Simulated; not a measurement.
# RhSi2In8, r2SCAN: a self-consistent calculation at fixed positions

Program: an electronic-structure code (development build), plane waves with its own PAW datasets. The cell is a known structure type with other elements put in, at an estimated volume. It was generated, and needn't be a real material.

## Input

Lengths are in Å, energies in eV and positions fractional. Keys for the starting density, mixing and convergence are left out.

```yaml
crystal:
  lattice:
    - [4.422062, 0.0, 0.0]
    - [0.0, 4.422062, 0.0]
    - [0.0, 0.0, 11.604242]
  atoms:
    - { symbol: Rh, position: [0.0, 0.0, 0.0] }
    - { symbol: Si, position: [0.0, 0.0, 0.30704] }
    - { symbol: Si, position: [0.0, 0.0, 0.69296] }
    - { symbol: In, position: [0.5, 0.0, 0.5] }
    - { symbol: In, position: [0.0, 0.5, 0.5] }
    - { symbol: In, position: [0.5, 0.0, 0.11944] }
    - { symbol: In, position: [0.0, 0.5, 0.11944] }
    - { symbol: In, position: [0.5, 0.0, 0.88056] }
    - { symbol: In, position: [0.0, 0.5, 0.88056] }
    - { symbol: In, position: [0.5, 0.5, 0.30563] }
    - { symbol: In, position: [0.5, 0.5, 0.69437] }
kpoints:
  mp_grid: { grid: [4, 4, 2], shift: [0.0, 0.0, 0.5] }
magnetization:
  spin_polarized: false
scf:
  occupations: { method: fermi_dirac, width: 0.0294 }
  lower_state_search: "off"
hamiltonian:
  pseudopotentials: { kind: paw }
  xc: r2scan
basis:
  ecutwfc: 500
```

## Result

- Free energy: -52585.7100 eV per cell, -4780.5191 eV per atom (its zero depends on the PAW datasets)
- Energy extrapolated to zero smearing: -52585.7036 eV per cell
- Valence electrons: 129
- k-points at the start of the run: 6
- Spin: not polarised

Electrons near each atom are the smooth valence density's integral over a sphere (radii in Å: Rh 1.40, Si 1.40, In 1.40). The spheres may overlap, only waves up to 11 Å⁻¹ are summed, and the values aren't ionic charges.

| Atom | Electrons |
|---|---|
| Rh 1 | 16.74 |
| Si 2 | 2.95 |
| Si 3 | 2.95 |
| In 4 | 11.45 |
| In 5 | 11.45 |
| In 6 | 11.64 |
| In 7 | 11.64 |
| In 8 | 11.64 |
| In 9 | 11.64 |
| In 10 | 11.49 |
| In 11 | 11.49 |

Long-wave Fourier components of the smooth valence density, as its integral over the cell times exp(-iG·r), in electrons:

| h k l | d, Å | Re | Im |
|---|---|---|---|
| 0 0 1 | 11.604 | 16.9 | 0.00 |
| 0 0 2 | 5.802 | 18.8 | 0.00 |
| 0 1 0 | 4.422 | -1.51 | 0.00 |
| 1 0 0 | 4.422 | -1.51 | 0.00 |
| 0 1 1 | 4.132 | 18.4 | 0.00 |
| 0 1 -1 | 4.132 | 18.4 | 0.00 |
| 1 0 1 | 4.132 | 18.4 | 0.00 |
| 1 0 -1 | 4.132 | 18.4 | 0.00 |
| 0 0 3 | 3.868 | -9.25 | 0.00 |
| 0 1 2 | 3.517 | 23.0 | 0.00 |
| 0 1 -2 | 3.517 | 23.0 | 0.00 |
| 1 0 2 | 3.517 | 23.0 | 0.00 |
| 1 0 -2 | 3.517 | 23.0 | 0.00 |
| 1 1 0 | 3.127 | -17.9 | 0.00 |

This state isn't known to be the ground state.
